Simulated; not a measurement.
# HoIn3, r2SCAN: a self-consistent calculation at fixed positions

Program: an electronic-structure code (development build), plane waves with its own PAW datasets. The cell is a known structure type with other elements put in, at an estimated volume. It was generated, and needn't be a real material.

## Input

Lengths are in Å, energies in eV and positions fractional. Keys for the starting density, mixing and convergence are left out.

```yaml
crystal:
  lattice:
    - [4.674432, 0.0, 0.0]
    - [0.0, 4.674432, 0.0]
    - [0.0, 0.0, 4.674432]
  atoms:
    - { symbol: Ho, position: [0.0, 0.0, 0.0] }
    - { symbol: In, position: [0.0, 0.5, 0.5] }
    - { symbol: In, position: [0.5, 0.0, 0.5] }
    - { symbol: In, position: [0.5, 0.5, 0.0] }
kpoints:
  mp_grid: { grid: [4, 4, 4], shift: [0.5, 0.5, 0.5] }
magnetization:
  spin_polarized: false
scf:
  occupations: { method: fermi_dirac, width: 0.015 }
  lower_state_search: standard
hamiltonian:
  pseudopotentials: { kind: paw }
  xc: r2scan
basis:
  ecutwfc: 500
```

## Result

- Free energy: -28165.1570 eV per cell, -7041.2892 eV per atom (its zero depends on the PAW datasets)
- Energy extrapolated to zero smearing: -28165.1424 eV per cell
- Valence electrons: 60
- k-points at the start of the run: 32 (the crystal's symmetry wasn't imposed)
- Spin: not polarised

Electrons near each atom are the smooth valence density's integral over a sphere (radii in Å: Ho 1.40, In 1.40). The spheres may overlap, only waves up to 11 Å⁻¹ are summed, and the values aren't ionic charges.

| Atom | Electrons |
|---|---|
| Ho 1 | 18.90 |
| In 2 | 11.43 |
| In 3 | 11.43 |
| In 4 | 11.43 |

Long-wave Fourier components of the smooth valence density, as its integral over the cell times exp(-iG·r), in electrons:

| h k l | d, Å | Re | Im |
|---|---|---|---|
| 0 0 1 | 4.674 | 6.93 | 0.00 |
| 0 1 0 | 4.674 | 6.93 | 0.00 |
| 1 0 0 | 4.674 | 6.93 | 0.00 |
| 0 1 1 | 3.305 | 6.13 | 0.00 |
| 0 1 -1 | 3.305 | 6.13 | 0.00 |
| 1 0 1 | 3.305 | 6.13 | 0.00 |
| 1 0 -1 | 3.305 | 6.13 | 0.00 |
| 1 1 0 | 3.305 | 6.13 | 0.00 |
| 1 -1 0 | 3.305 | 6.13 | 0.00 |
| 1 1 1 | 2.699 | 32.9 | 0.00 |
| 1 1 -1 | 2.699 | 32.9 | 0.00 |
| 1 -1 1 | 2.699 | 32.9 | 0.00 |
| 1 -1 -1 | 2.699 | 32.9 | 0.00 |
| 0 0 2 | 2.337 | 28.6 | 0.00 |

This state isn't known to be the ground state.
